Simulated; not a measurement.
# O2Na5SNi, PBE +U: a self-consistent calculation at fixed positions

Program: an electronic-structure code (development build), plane waves with its own PAW datasets. The cell matches entry 1534550 of the Crystallography Open Database, at 1.041 times its volume per atom.

## Input

Lengths are in Å, energies in eV and positions fractional. Keys for the starting density, mixing and convergence are left out.

```yaml
crystal:
  lattice:
    - [4.64306083, 0.0, 0.0]
    - [0.0, 4.64306083, 0.0]
    - [0.0, 0.0, 8.25008519]
  atoms:
    - { symbol: O, position: [0.0, 0.0, 0.2191] }
    - { symbol: O, position: [0.0, 0.0, 0.7809] }
    - { symbol: Na, position: [0.0, 0.5, 0.2575] }
    - { symbol: Na, position: [0.5, 0.0, 0.2575] }
    - { symbol: Na, position: [0.0, 0.5, 0.7425] }
    - { symbol: Na, position: [0.5, 0.0, 0.7425] }
    - { symbol: S, position: [0.5, 0.5, 0.5] }
    - { symbol: Na, position: [0.0, 0.0, 0.5] }
    - { symbol: Ni, position: [0.0, 0.0, 0.0] }
kpoints:
  mp_grid: { grid: [4, 4, 2], shift: [0.5, 0.5, 0.5] }
magnetization:
  spin_polarized: true
scf:
  occupations: { method: gaussian, width: 0.0688 }
hamiltonian:
  pseudopotentials: { kind: paw }
  xc: pbe
  hubbard:
    projectors: all-electron-ortho-atomic
    sites: [{ species: Ni, l: d, u_eff: 2.01 }]
basis:
  ecutwfc: 420
```

## Result

- Free energy: -15312.7811 eV per cell, -1701.4201 eV per atom (its zero depends on the PAW datasets)
- Energy extrapolated to zero smearing: -15312.7811 eV per cell
- Valence electrons: 81
- k-points at the start of the run: 16 (the crystal's symmetry wasn't imposed)
- Spin: collinear
- Total spin moment of the cell: about 1.0 μB

Electrons near each atom are the smooth valence density's integral over a sphere (radii in Å: O 0.95, Na 1.40, S 1.32, Ni 1.38). The spheres may overlap, only waves up to 11 Å⁻¹ are summed, and the values aren't ionic charges. The spin moments are the program's own, from other spheres that don't overlap.

| Atom | Electrons | Spin moment, μB |
|---|---|---|
| O 1 | 5.65 | 0.07 |
| O 2 | 5.65 | 0.07 |
| Na 3 | 8.34 | 0.00 |
| Na 4 | 8.34 | 0.00 |
| Na 5 | 8.34 | 0.00 |
| Na 6 | 8.34 | 0.00 |
| S 7 | 5.23 | 0.00 |
| Na 8 | 8.33 | 0.00 |
| Ni 9 | 18.05 | 0.84 |

Eigenvalues of the Hubbard occupation matrices (spin up; spin down):

- Ni 9 3d: 0.79 0.99 0.99 1.00 1.00; 0.18 0.73 0.98 0.98 0.99

Long-wave Fourier components of the smooth valence density, as its integral over the cell times exp(-iG·r), in electrons:

| h k l | d, Å | Re | Im |
|---|---|---|---|
| 0 0 1 | 8.250 | 3.86 | 0.00 |
| 0 1 0 | 4.643 | 30.0 | 0.00 |
| 1 0 0 | 4.643 | 30.0 | 0.00 |
| 0 0 2 | 4.125 | -12.6 | 0.00 |
| 0 1 1 | 4.046 | 13.9 | 0.00 |
| 0 1 -1 | 4.046 | 13.9 | 0.00 |
| 1 0 1 | 4.046 | 13.9 | 0.00 |
| 1 0 -1 | 4.046 | 13.9 | 0.00 |
| 1 1 0 | 3.283 | 5.99 | 0.00 |
| 1 -1 0 | 3.283 | 6.18 | 0.00 |
| 0 1 2 | 3.084 | 8.99 | 0.00 |
| 0 1 -2 | 3.084 | 8.99 | 0.00 |
| 1 0 2 | 3.084 | 8.99 | 0.00 |
| 1 0 -2 | 3.084 | 8.99 | 0.00 |

This state isn't known to be the ground state.
